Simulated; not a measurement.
# TaB2, PBE: a self-consistent calculation at fixed positions

Program: an electronic-structure code (development build), plane waves with its own PAW datasets. The cell is strained, with displaced atoms. It was generated, and needn't be a real material.

## Input

Lengths are in Å, energies in eV and positions fractional. Keys for the starting density, mixing and convergence are left out.

```yaml
crystal:
  lattice:
    - [3.04757, 0.035317, 0.005564]
    - [-1.493199, 2.686069, -0.084559]
    - [0.005902, -0.100165, 3.142376]
  atoms:
    - { symbol: Ta, position: [0.01263, 0.01629, 0.989305] }
    - { symbol: B, position: [0.356889, 0.68801, 0.502651] }
    - { symbol: B, position: [0.660442, 0.323299, 0.516698] }
kpoints:
  mp_grid: { grid: [7, 7, 6], shift: [0.0, 0.5, 0.0] }
magnetization:
  spin_polarized: false
scf:
  occupations: { method: fermi_dirac }
  lower_state_search: "off"
hamiltonian:
  pseudopotentials: { kind: paw }
  xc: pbe
basis:
  ecutwfc: 420
```

## Result

- Free energy: -10245.6725 eV per cell, -3415.2242 eV per atom (its zero depends on the PAW datasets)
- Energy extrapolated to zero smearing: -10245.6579 eV per cell
- Valence electrons: 19
- k-points at the start of the run: 148
- Spin: not polarised

Electrons near each atom are the smooth valence density's integral over a sphere (radii in Å: Ta 1.40, B 1.15). The spheres may overlap, only waves up to 11 Å⁻¹ are summed, and the values aren't ionic charges.

| Atom | Electrons |
|---|---|
| Ta 1 | 11.87 |
| B 2 | 3.60 |
| B 3 | 3.61 |

Long-wave Fourier components of the smooth valence density, as the integral over the cell of the density times exp(-iG·r), in electrons:

| h k l | d, Å | Re | Im |
|---|---|---|---|
| 0 0 1 | 3.138 | 3.96 | 0.68 |
| 0 1 0 | 2.699 | 4.76 | -0.56 |
| 1 0 0 | 2.680 | 4.30 | -0.38 |
| 1 -1 0 | 2.628 | 4.38 | 0.15 |
| 0 1 -1 | 2.112 | 4.31 | -0.64 |
| 1 0 -1 | 2.065 | 4.45 | -0.53 |
| 1 -1 1 | 2.050 | 4.28 | 0.27 |
| 1 0 1 | 2.012 | 4.09 | -0.12 |
| 0 1 1 | 1.986 | 3.82 | -0.16 |
| 1 -1 -1 | 1.981 | 3.82 | -0.12 |
| 0 0 2 | 1.569 | 2.01 | 0.18 |
| 1 1 0 | 1.565 | 1.98 | -0.34 |
| 1 -2 0 | 1.534 | 1.80 | 0.21 |
| 2 -1 0 | 1.524 | 1.77 | -0.10 |

This state isn't known to be the ground state.
